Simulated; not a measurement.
# Sr4O8Cl2, r2SCAN: a self-consistent calculation at fixed positions

Program: an electronic-structure code (development build), plane waves with its own PAW datasets. The cell is a known structure type with other elements put in, at an estimated volume. It was generated, and needn't be a real material.

## Input

Lengths are in Å, energies in eV and positions fractional. Keys for the starting density, mixing and convergence are left out.

```yaml
crystal:
  lattice:
    - [6.141176, 0.0, 0.0]
    - [0.0, 10.037406, 0.0]
    - [0.0, 0.0, 3.490144]
  atoms:
    - { symbol: Sr, position: [0.077, 0.319, 0.5] }
    - { symbol: Sr, position: [0.923, 0.681, 0.5] }
    - { symbol: Sr, position: [0.577, 0.181, 0.5] }
    - { symbol: Sr, position: [0.423, 0.819, 0.5] }
    - { symbol: O, position: [0.36, 0.31, 0.0] }
    - { symbol: O, position: [0.64, 0.69, 0.0] }
    - { symbol: O, position: [0.86, 0.19, 0.0] }
    - { symbol: O, position: [0.14, 0.81, 0.0] }
    - { symbol: O, position: [0.22, 0.05, 0.5] }
    - { symbol: O, position: [0.78, 0.95, 0.5] }
    - { symbol: O, position: [0.72, 0.45, 0.5] }
    - { symbol: O, position: [0.28, 0.55, 0.5] }
    - { symbol: Cl, position: [0.0, 0.0, 0.0] }
    - { symbol: Cl, position: [0.5, 0.5, 0.0] }
kpoints:
  mp_grid: { grid: [3, 2, 5], shift: [0.0, 0.0, 0.0] }
magnetization:
  spin_polarized: false
scf:
  occupations: { method: fermi_dirac }
  lower_state_search: "off"
hamiltonian:
  pseudopotentials: { kind: paw }
  xc: r2scan
basis:
  ecutwfc: 500
```

## Result

- Free energy: -20932.4925 eV per cell, -1495.1780 eV per atom (its zero depends on the PAW datasets)
- Energy extrapolated to zero smearing: -20932.4106 eV per cell
- Valence electrons: 102
- k-points at the start of the run: 12
- Spin: not polarised

Electrons near each atom are the smooth valence density's integral over a sphere (radii in Å: Sr 1.40, O 0.95, Cl 1.28). The spheres may overlap, only waves up to 11 Å⁻¹ are summed, and the values aren't ionic charges.

| Atom | Electrons |
|---|---|
| Sr 1 | 8.12 |
| Sr 2 | 8.12 |
| Sr 3 | 8.12 |
| Sr 4 | 8.12 |
| O 5 | 5.60 |
| O 6 | 5.60 |
| O 7 | 5.60 |
| O 8 | 5.60 |
| O 9 | 5.45 |
| O 10 | 5.45 |
| O 11 | 5.45 |
| O 12 | 5.45 |
| Cl 13 | 5.87 |
| Cl 14 | 5.87 |

Long-wave Fourier components of the smooth valence density, as its integral over the cell times exp(-iG·r), in electrons:

| h k l | d, Å | Re | Im |
|---|---|---|---|
| 1 1 0 | 5.239 | 9.03 | 0.00 |
| 1 -1 0 | 5.239 | 9.03 | 0.00 |
| 0 2 0 | 5.019 | -6.75 | 0.00 |
| 1 2 0 | 3.886 | 7.68 | 0.00 |
| 1 -2 0 | 3.886 | -7.68 | 0.00 |
| 0 0 1 | 3.490 | -14.2 | 0.00 |
| 2 0 0 | 3.071 | -3.13 | 0.00 |
| 1 3 0 | 2.938 | 13.4 | 0.00 |
| 1 -3 0 | 2.938 | 13.4 | 0.00 |
| 2 1 0 | 2.936 | 0.63 | 0.00 |
| 2 -1 0 | 2.936 | -0.63 | 0.00 |
| 1 1 1 | 2.905 | 14.0 | 0.00 |
| 1 1 -1 | 2.905 | 14.0 | 0.00 |
| 1 -1 1 | 2.905 | 14.0 | 0.00 |

This state isn't known to be the ground state.
